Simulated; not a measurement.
# Hf2Si2S2, r2SCAN: a self-consistent calculation at fixed positions

Program: an electronic-structure code (development build), plane waves with its own PAW datasets. The cell is a known structure type with other elements put in, at an estimated volume. It was generated, and needn't be a real material.

## Input

Lengths are in Å, energies in eV and positions fractional. Keys for the starting density, mixing and convergence are left out.

```yaml
crystal:
  lattice:
    - [3.555406, 0.0, 0.0]
    - [0.0, 3.555406, 0.0]
    - [0.0, 0.0, 8.14903]
  atoms:
    - { symbol: Hf, position: [0.0, 0.5, 0.259] }
    - { symbol: Hf, position: [0.5, 0.0, 0.741] }
    - { symbol: Si, position: [0.0, 0.0, 0.0] }
    - { symbol: Si, position: [0.5, 0.5, 0.0] }
    - { symbol: S, position: [0.0, 0.5, 0.615] }
    - { symbol: S, position: [0.5, 0.0, 0.385] }
kpoints:
  mp_grid: { grid: [5, 5, 3], shift: [0.5, 0.5, 0.5] }
magnetization:
  spin_polarized: false
scf:
  occupations: { method: fermi_dirac }
  lower_state_search: "off"
hamiltonian:
  pseudopotentials: { kind: paw }
  xc: r2scan
basis:
  ecutwfc: 500
```

## Result

- Free energy: -34563.2824 eV per cell, -5760.5471 eV per atom (its zero depends on the PAW datasets)
- Energy extrapolated to zero smearing: -34563.2585 eV per cell
- Valence electrons: 72
- k-points at the start of the run: 12
- Spin: not polarised

Electrons near each atom are the smooth valence density's integral over a sphere (radii in Å: Hf 1.40, Si 1.40, S 1.32). The spheres may overlap, only waves up to 11 Å⁻¹ are summed, and the values aren't ionic charges.

| Atom | Electrons |
|---|---|
| Hf 1 | 23.95 |
| Hf 2 | 23.95 |
| Si 3 | 3.69 |
| Si 4 | 3.69 |
| S 5 | 5.45 |
| S 6 | 5.45 |

Long-wave Fourier components of the smooth valence density, as its integral over the cell times exp(-iG·r), in electrons:

| h k l | d, Å | Re | Im |
|---|---|---|---|
| 0 0 1 | 8.149 | -4.00 | 0.00 |
| 0 0 2 | 4.074 | -35.6 | 0.00 |
| 0 1 1 | 3.259 | 0.00 | 32.5 |
| 0 1 -1 | 3.259 | 0.00 | -32.5 |
| 1 0 1 | 3.259 | 0.00 | -32.5 |
| 1 0 -1 | 3.259 | 0.00 | 32.5 |
| 0 0 3 | 2.716 | 9.19 | 0.00 |
| 0 1 2 | 2.679 | 0.00 | 0.74 |
| 0 1 -2 | 2.679 | 0.00 | -0.74 |
| 1 0 2 | 2.679 | 0.00 | -0.74 |
| 1 0 -2 | 2.679 | 0.00 | 0.74 |
| 1 1 0 | 2.514 | -32.9 | 0.00 |
| 1 -1 0 | 2.514 | -32.9 | 0.00 |
| 1 1 1 | 2.402 | 4.95 | 0.00 |

This state isn't known to be the ground state.
